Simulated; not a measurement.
# SnRuMn, a composed functional: a self-consistent calculation at fixed positions

Program: an electronic-structure code (development build), plane waves with its own PAW datasets. The cell is a known structure type with other elements put in, then strained and with its atoms displaced. It was generated, and needn't be a real material.

## Input

Lengths are in Å, energies in eV and positions fractional. Keys for the starting density, mixing and convergence are left out.

```yaml
crystal:
  lattice:
    - [-0.015339, 2.978534, 3.020037]
    - [3.01183, -0.014426, 3.019124]
    - [2.993472, 2.959262, 0.003933]
  atoms:
    - { symbol: Sn, position: [0.028545, 0.005977, 0.869765] }
    - { symbol: Ru, position: [0.242336, 0.270372, 0.159961] }
    - { symbol: Mn, position: [0.452892, 0.491891, 0.535848] }
kpoints:
  mp_grid: { grid: [3, 3, 3], shift: [0, 0, 0] }
magnetization:
  spin_polarized: false
scf:
  occupations: { method: gaussian, width: 0.0597 }
hamiltonian:
  pseudopotentials: { kind: paw }
  xc: { preset: r2scan0, exx: 0.278 }
basis:
  ecutwfc: 500
```

## Result

The hybrid ran on the mesh above. Its free energy and density were then corrected to a 5×5×5 mesh, by adding the change that an r2SCAN run showed between the two meshes.

- Free energy: -15825.3067 eV per cell, -5275.1022 eV per atom (its zero depends on the PAW datasets)
- Valence electrons: 45
- k-points at the start of the run: 14
- Spin: not polarised

Electrons near each atom are the smooth valence density's integral over a sphere (radii in Å: Sn 1.40, Ru 1.40, Mn 1.40). The spheres may overlap, only waves up to 11 Å⁻¹ are summed, and the values aren't ionic charges.

| Atom | Electrons |
|---|---|
| Sn 1 | 12.61 |
| Ru 2 | 15.62 |
| Mn 3 | 14.75 |

Long-wave Fourier components of the smooth valence density, as its integral over the cell times exp(-iG·r), in electrons:

| h k l | d, Å | Re | Im |
|---|---|---|---|
| 1 0 0 | 3.479 | -1.24 | -15.8 |
| 0 1 0 | 3.478 | -3.50 | -11.8 |
| 1 1 1 | 3.455 | -8.71 | 13.4 |
| 0 0 1 | 3.449 | 1.17 | 0.06 |
| 1 1 0 | 3.018 | 8.03 | 2.61 |
| 0 1 1 | 3.010 | 7.19 | -0.24 |
| 1 0 1 | 2.976 | 8.93 | -0.07 |
| 1 2 1 | 2.132 | 18.6 | 6.60 |
| 1 0 -1 | 2.130 | 15.5 | -3.96 |
| 1 -1 0 | 2.128 | 19.5 | 2.25 |
| 2 1 1 | 2.121 | 17.9 | 8.74 |
| 0 1 -1 | 2.117 | 16.1 | -6.06 |
| 1 1 2 | 2.104 | 11.7 | 10.1 |
| 0 2 1 | 1.820 | -4.79 | 8.38 |

This state isn't known to be the ground state.
